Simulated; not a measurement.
# Ba2O6NH3, PBEsol with spin-orbit coupling: a self-consistent calculation at fixed positions

Program: an electronic-structure code (development build), plane waves with its own PAW datasets. The cell comes from a database entry, at a slightly scaled volume.

## Input

Lengths are in Å, energies in eV and positions fractional. Keys for the starting density, mixing and convergence are left out.

```yaml
crystal:
  lattice:
    - [3.485843, 6.037656, 0.0]
    - [-3.485843, 6.037656, 0.0]
    - [0.0, 0.0, 3.83847]
  atoms:
    - { symbol: Ba, position: [0.3333, 0.3334, 0.0] }
    - { symbol: Ba, position: [0.6667, 0.6666, 0.0] }
    - { symbol: O, position: [0.1796, 0.0, 0.0] }
    - { symbol: O, position: [0.0, 0.8204, 0.0] }
    - { symbol: O, position: [0.8204, 0.1796, 0.0] }
    - { symbol: "N", position: [0.0, 0.0, 0.0] }
    - { symbol: O, position: [0.4486, 0.5514, 0.5] }
    - { symbol: O, position: [0.5514, 0.0, 0.5] }
    - { symbol: O, position: [0.0, 0.4486, 0.5] }
    - { symbol: H, position: [0.308161, 0.691839, 0.5] }
    - { symbol: H, position: [0.691839, 0.0, 0.5] }
    - { symbol: H, position: [0.0, 0.308161, 0.5] }
kpoints:
  mp_grid: { grid: [3, 3, 5], shift: [0.0, 0.0, 0.0] }
magnetization:
  noncollinear: true
  spin_orbit: true
scf:
  occupations: { method: fermi_dirac }
hamiltonian:
  pseudopotentials: { kind: paw_fr }
  xc: pbesol
basis:
  ecutwfc: 420
```

## Result

- Free energy: -15529.1660 eV per cell, -1294.0972 eV per atom (its zero depends on the PAW datasets)
- Energy extrapolated to zero smearing: -15529.1660 eV per cell
- Valence electrons: 64
- k-points at the start of the run: 12
- Spin: spinor wavefunctions, with every site's spin moment under 0.01 μB

Electrons near each atom are the smooth valence density's integral over a sphere (radii in Å: Ba 1.40, O 0.95, N 1.02, H 0.66). The spheres may overlap, only waves up to 11 Å⁻¹ are summed, and the values aren't ionic charges.

| Atom | Electrons |
|---|---|
| Ba 1 | 7.36 |
| Ba 2 | 7.36 |
| O 3 | 5.97 |
| O 4 | 5.97 |
| O 5 | 5.97 |
| N 6 | 6.75 |
| O 7 | 5.78 |
| O 8 | 5.78 |
| O 9 | 5.78 |
| H 10 | 1.03 |
| H 11 | 1.03 |
| H 12 | 1.03 |

Long-wave Fourier components of the smooth valence density, as its integral over the cell times exp(-iG·r), in electrons:

| h k l | d, Å | Re | Im |
|---|---|---|---|
| 0 1 0 | 6.038 | 2.29 | 0.00 |
| 1 0 0 | 6.038 | 2.30 | 0.00 |
| 1 1 0 | 6.038 | 2.30 | 0.00 |
| 0 0 1 | 3.838 | 11.1 | 0.00 |
| 1 -1 0 | 3.486 | 6.75 | 2.74 |
| 1 2 0 | 3.486 | 6.75 | 2.74 |
| 2 1 0 | 3.486 | 6.75 | -2.74 |
| 0 1 1 | 3.239 | 11.9 | 0.00 |
| 0 1 -1 | 3.239 | 11.9 | 0.00 |
| 1 0 1 | 3.239 | 11.9 | 0.00 |
| 1 0 -1 | 3.239 | 11.9 | 0.00 |
| 1 1 1 | 3.239 | 11.9 | 0.00 |
| 1 1 -1 | 3.239 | 11.9 | 0.00 |
| 0 2 0 | 3.019 | 9.77 | 0.00 |

This state isn't known to be the ground state.
